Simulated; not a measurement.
# Lu2Br2O2, RPBE: a self-consistent calculation at fixed positions

Program: an electronic-structure code (development build), plane waves with its own PAW datasets. The cell matches entry 2214421 of the Crystallography Open Database, at 0.989 times its volume per atom.

## Input

Lengths are in Å, energies in eV and positions fractional. Keys for the starting density, mixing and convergence are left out.

```yaml
crystal:
  lattice:
    - [3.750603, 0.0, 0.0]
    - [0.0, 3.750603, 0.0]
    - [0.0, 0.0, 8.322939]
  atoms:
    - { symbol: Lu, position: [0.75, 0.75, 0.36724] }
    - { symbol: Lu, position: [0.25, 0.25, 0.63276] }
    - { symbol: Br, position: [0.25, 0.25, 0.1718] }
    - { symbol: Br, position: [0.75, 0.75, 0.8282] }
    - { symbol: O, position: [0.75, 0.25, 0.5] }
    - { symbol: O, position: [0.25, 0.75, 0.5] }
kpoints:
  mp_grid: { grid: [5, 5, 2], shift: [0.0, 0.0, 0.0] }
magnetization:
  spin_polarized: false
scf:
  occupations: { method: fermi_dirac }
  lower_state_search: "off"
hamiltonian:
  pseudopotentials: { kind: paw }
  xc: rpbe
basis:
  ecutwfc: 420
```

## Result

- Free energy: -36218.3158 eV per cell, -6036.3860 eV per atom (its zero depends on the PAW datasets)
- Energy extrapolated to zero smearing: -36218.3158 eV per cell
- Valence electrons: 76
- k-points at the start of the run: 12
- Spin: not polarised

Electrons near each atom are the smooth valence density's integral over a sphere (radii in Å: Lu 1.40, Br 1.40, O 0.95). The spheres may overlap, only waves up to 11 Å⁻¹ are summed, and the values aren't ionic charges.

| Atom | Electrons |
|---|---|
| Lu 1 | 23.08 |
| Lu 2 | 23.08 |
| Br 3 | 6.15 |
| Br 4 | 6.15 |
| O 5 | 5.83 |
| O 6 | 5.83 |

Long-wave Fourier components of the smooth valence density, as its integral over the cell times exp(-iG·r), in electrons:

| h k l | d, Å | Re | Im |
|---|---|---|---|
| 0 0 1 | 8.323 | -37.2 | 0.00 |
| 0 0 2 | 4.162 | 1.86 | 0.00 |
| 0 1 1 | 3.419 | 20.9 | 0.00 |
| 0 1 -1 | 3.419 | -20.9 | 0.00 |
| 1 0 1 | 3.419 | 20.9 | 0.00 |
| 1 0 -1 | 3.419 | -20.9 | 0.00 |
| 0 1 2 | 2.786 | -37.0 | 0.00 |
| 0 1 -2 | 2.786 | 37.0 | 0.00 |
| 1 0 2 | 2.786 | -37.0 | 0.00 |
| 1 0 -2 | 2.786 | 37.0 | 0.00 |
| 0 0 3 | 2.774 | 13.0 | 0.00 |
| 1 1 0 | 2.652 | -27.8 | 0.00 |
| 1 -1 0 | 2.652 | 27.8 | 0.00 |
| 1 1 1 | 2.527 | 10.9 | 0.00 |

This state isn't known to be the ground state.
